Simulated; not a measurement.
# Ca2IP, a composed functional with spin-orbit coupling: a self-consistent calculation at fixed positions

Program: an electronic-structure code (development build), plane waves with its own PAW datasets. The cell matches entry 1538036 of the Crystallography Open Database, at 0.995 times its volume per atom.

## Input

Lengths are in Å, energies in eV and positions fractional. Keys for the starting density, mixing and convergence are left out.

```yaml
crystal:
  lattice:
    - [4.302288, 0.0, 0.0]
    - [-2.151144, 3.725891, 0.0]
    - [-2.151144, 1.241964, 7.383434]
  atoms:
    - { symbol: Ca, position: [0.2297, 0.7703, 0.6891] }
    - { symbol: Ca, position: [0.7703, 0.2297, 0.3109] }
    - { symbol: I, position: [0.0, 0.0, 0.0] }
    - { symbol: P, position: [0.5, 0.5, 0.5] }
kpoints:
  mp_grid: { grid: [3, 3, 1], shift: [0, 0, 0] }
magnetization:
  noncollinear: true
  spin_orbit: true
scf:
  occupations: { method: fermi_dirac, width: 0.0732 }
hamiltonian:
  pseudopotentials: { kind: paw_fr }
  xc:
    exchange: hjs_pbesol
    correlation: pbesol
    exx: { coeff: 0.314, omega: 0.289 }
basis:
  ecutwfc: 420
```

## Result

The hybrid ran on the mesh above. Its free energy and density were then corrected to a 5×5×3 mesh, by adding the change that a PBEsol run showed between the two meshes.

- Free energy: -11820.4342 eV per cell, -2955.1085 eV per atom (its zero depends on the PAW datasets)
- Valence electrons: 42
- k-points at the start of the run: 4
- Spin: spinor wavefunctions, with every site's spin moment under 0.01 μB

Electrons near each atom are the smooth valence density's integral over a sphere (radii in Å: Ca 1.40, I 1.40, P 1.39). The spheres may overlap, only waves up to 11 Å⁻¹ are summed, and the values aren't ionic charges.

| Atom | Electrons |
|---|---|
| Ca 1 | 8.40 |
| Ca 2 | 8.40 |
| I 3 | 15.16 |
| P 4 | 4.57 |

Long-wave Fourier components of the smooth valence density, as its integral over the cell times exp(-iG·r), in electrons:

| h k l | d, Å | Re | Im |
|---|---|---|---|
| 0 0 1 | 7.383 | 4.35 | 0.00 |
| 0 0 2 | 3.692 | 5.31 | 0.00 |
| 0 1 0 | 3.674 | 10.7 | 0.00 |
| 1 -1 -1 | 3.674 | 10.7 | 0.00 |
| 1 0 0 | 3.674 | 10.7 | 0.00 |
| 0 1 1 | 3.531 | 1.91 | 0.00 |
| 1 -1 0 | 3.531 | 1.91 | 0.00 |
| 1 0 -1 | 3.531 | 1.91 | 0.00 |
| 0 1 -1 | 3.091 | 22.3 | 0.00 |
| 1 0 1 | 3.091 | 22.3 | 0.00 |
| 1 -1 -2 | 3.091 | 22.3 | 0.00 |
| 0 1 2 | 2.852 | 14.5 | 0.00 |
| 1 0 -2 | 2.852 | 14.5 | 0.00 |
| 1 -1 1 | 2.852 | 14.5 | 0.00 |

This state isn't known to be the ground state.
